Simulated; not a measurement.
# BaMg2Li2As2, a composed functional: a self-consistent calculation at fixed positions

Program: an electronic-structure code (development build), plane waves with its own PAW datasets. The cell is a known structure type with other elements put in, at an estimated volume. It was generated, and needn't be a real material.

## Input

Lengths are in Å, energies in eV and positions fractional. Keys for the starting density, mixing and convergence are left out.

```yaml
crystal:
  lattice:
    - [4.752953, 0.0, 0.0]
    - [-2.376477, 4.116179, 0.0]
    - [0.0, -2.744116, 8.989375]
  atoms:
    - { symbol: Ba, position: [0.0, 0.0, 0.0] }
    - { symbol: Mg, position: [0.86435, 0.7287, 0.59305] }
    - { symbol: Mg, position: [0.13565, 0.2713, 0.40695] }
    - { symbol: Li, position: [0.4296, 0.8592, 0.2888] }
    - { symbol: Li, position: [0.5704, 0.1408, 0.7112] }
    - { symbol: As, position: [0.75706, 0.51412, 0.27118] }
    - { symbol: As, position: [0.24294, 0.48588, 0.72882] }
kpoints:
  mp_grid: { grid: [5, 5, 2], shift: [0.0, 0.5, 0.0] }
magnetization:
  spin_polarized: false
scf:
  occupations: { method: fermi_dirac }
  lower_state_search: "off"
hamiltonian:
  pseudopotentials: { kind: paw }
  xc: { exchange: r2scan, correlation: pbesol }
basis:
  ecutwfc: 500
```

## Result

- Free energy: -19987.2928 eV per cell, -2855.3275 eV per atom (its zero depends on the PAW datasets)
- Energy extrapolated to zero smearing: -19987.2293 eV per cell
- Valence electrons: 66
- k-points at the start of the run: 18
- Spin: not polarised

Electrons near each atom are the smooth valence density's integral over a sphere (radii in Å: Ba 1.40, Mg 1.40, Li 1.40, As 1.40). The spheres may overlap, only waves up to 11 Å⁻¹ are summed, and the values aren't ionic charges.

| Atom | Electrons |
|---|---|
| Ba 1 | 7.37 |
| Mg 2 | 8.75 |
| Mg 3 | 8.75 |
| Li 4 | 2.63 |
| Li 5 | 2.63 |
| As 6 | 14.03 |
| As 7 | 14.03 |

Long-wave Fourier components of the smooth valence density, as its integral over the cell times exp(-iG·r), in electrons:

| h k l | d, Å | Re | Im |
|---|---|---|---|
| 0 0 1 | 8.989 | -12.3 | 0.00 |
| 0 0 2 | 4.495 | -15.7 | 0.00 |
| 1 -1 0 | 4.069 | 12.8 | 0.00 |
| 0 1 -1 | 4.069 | 12.8 | 0.00 |
| 1 0 0 | 4.069 | 12.8 | 0.00 |
| 0 1 0 | 3.937 | -17.9 | 0.00 |
| 1 0 -1 | 3.937 | -17.8 | 0.00 |
| 1 -1 1 | 3.937 | -17.8 | 0.00 |
| 0 1 -2 | 3.513 | 11.2 | 0.00 |
| 1 0 1 | 3.513 | 11.1 | 0.00 |
| 1 -1 -1 | 3.513 | 11.1 | 0.00 |
| 0 1 1 | 3.272 | 4.51 | 0.00 |
| 1 -1 2 | 3.272 | 4.51 | 0.00 |
| 1 0 -2 | 3.272 | 4.51 | 0.00 |

This state isn't known to be the ground state.
